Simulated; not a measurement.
# Co8O8B, r2SCAN +U: a self-consistent calculation at fixed positions

Program: an electronic-structure code (development build), plane waves with its own PAW datasets. The cell is a crystal's, with a point defect. It was generated, and needn't be a real material.

## Input

Lengths are in Å, energies in eV and positions fractional. Keys for the starting density, mixing and convergence are left out.

```yaml
crystal:
  lattice:
    - [2.586975, 4.610941, -0.218743]
    - [5.350973, -3.17534, -0.051674]
    - [1.058961, 1.693228, -5.027242]
  atoms:
    - { symbol: Co, position: [0.013131, 0.006944, 0.013968], spin: 3.0 }
    - { symbol: Co, position: [0.489871, 0.017046, 0.512414], spin: 3.0 }
    - { symbol: Co, position: [0.007181, 0.477008, 0.998107], spin: -3.0 }
    - { symbol: Co, position: [0.507446, 0.510195, 0.503077], spin: -3.0 }
    - { symbol: Co, position: [0.502733, 0.736178, 0.990093], spin: 3.0 }
    - { symbol: Co, position: [0.963735, 0.761325, 0.514004], spin: -3.0 }
    - { symbol: Co, position: [0.471811, 0.260857, 0.005063], spin: 3.0 }
    - { symbol: Co, position: [0.015156, 0.244863, 0.491559], spin: -3.0 }
    - { symbol: O, position: [0.741656, 0.233932, 0.252187] }
    - { symbol: O, position: [0.272276, 0.267722, 0.750577] }
    - { symbol: O, position: [0.726933, 0.743473, 0.258427] }
    - { symbol: O, position: [0.23976, 0.757202, 0.774318] }
    - { symbol: O, position: [0.262799, 0.508057, 0.2379] }
    - { symbol: O, position: [0.747798, 0.518912, 0.769216] }
    - { symbol: O, position: [0.250746, 0.002898, 0.242264] }
    - { symbol: O, position: [0.732158, 0.994849, 0.771749] }
    - { symbol: B, position: [0.555612, 0.738951, 0.654949] }
kpoints:
  mp_grid: { grid: [4, 3, 4], shift: [0.0, 0.5, 0.0] }
magnetization:
  spin_polarized: true
scf:
  occupations: { method: fermi_dirac }
hamiltonian:
  pseudopotentials: { kind: paw }
  xc: r2scan
  hubbard:
    projectors: all-electron-ortho-atomic
    sites: [{ species: Co, l: d, u_eff: 4.51 }]
total_charge: 2
basis:
  ecutwfc: 500
```

## Result

- Free energy: -45766.8235 eV per cell, -2692.1661 eV per atom (its zero depends on the PAW datasets)
- Energy extrapolated to zero smearing: -45766.8234 eV per cell
- Valence electrons: 185
- k-points at the start of the run: 26
- Spin: collinear
- Total spin moment of the cell: about 1.0 μB

Electrons near each atom are the smooth valence density's integral over a sphere (radii in Å: Co 1.39, O 0.95, B 1.15). The spheres may overlap, only waves up to 11 Å⁻¹ are summed, and the values aren't ionic charges. The spin moments are the program's own, from other spheres that don't overlap.

| Atom | Electrons | Spin moment, μB |
|---|---|---|
| Co 1 | 16.21 | 2.65 |
| Co 2 | 16.48 | 2.58 |
| Co 3 | 16.19 | -2.61 |
| Co 4 | 17.07 | -1.72 |
| Co 5 | 17.07 | 2.37 |
| Co 6 | 16.41 | -2.58 |
| Co 7 | 16.36 | 2.62 |
| Co 8 | 16.00 | -2.65 |
| O 9 | 5.70 | 0.03 |
| O 10 | 5.75 | 0.05 |
| O 11 | 5.66 | 0.04 |
| O 12 | 5.79 | 0.03 |
| O 13 | 5.71 | 0.01 |
| O 14 | 5.71 | 0.01 |
| O 15 | 5.71 | 0.05 |
| O 16 | 5.66 | 0.02 |
| B 17 | 4.22 | 0.02 |

Long-wave Fourier components of the smooth valence density, as its integral over the cell times exp(-iG·r), in electrons:

| h k l | d, Å | Re | Im |
|---|---|---|---|
| 0 1 0 | 6.218 | -1.02 | -0.27 |
| 0 0 1 | 4.939 | 1.31 | 2.71 |
| 1 0 0 | 4.831 | -5.05 | -1.86 |
| 1 0 1 | 4.486 | 0.65 | -10.3 |
| 0 1 1 | 3.922 | -8.34 | -3.76 |
| 1 -1 0 | 3.878 | 12.5 | 2.59 |
| 0 1 -1 | 3.815 | 2.02 | -1.03 |
| 1 1 0 | 3.755 | -4.51 | -4.73 |
| 1 -1 1 | 3.647 | -1.70 | 2.08 |
| 1 1 1 | 3.629 | 2.32 | -5.10 |
| 0 2 0 | 3.109 | -1.46 | -2.89 |
| 1 0 -1 | 2.911 | 2.11 | -2.82 |
| 1 0 2 | 2.687 | 0.11 | -2.15 |
| 1 -1 -1 | 2.675 | -3.05 | 3.73 |

A later search on this cell and these settings reached a state 3.7 meV per atom lower, so the state above isn't the ground state.
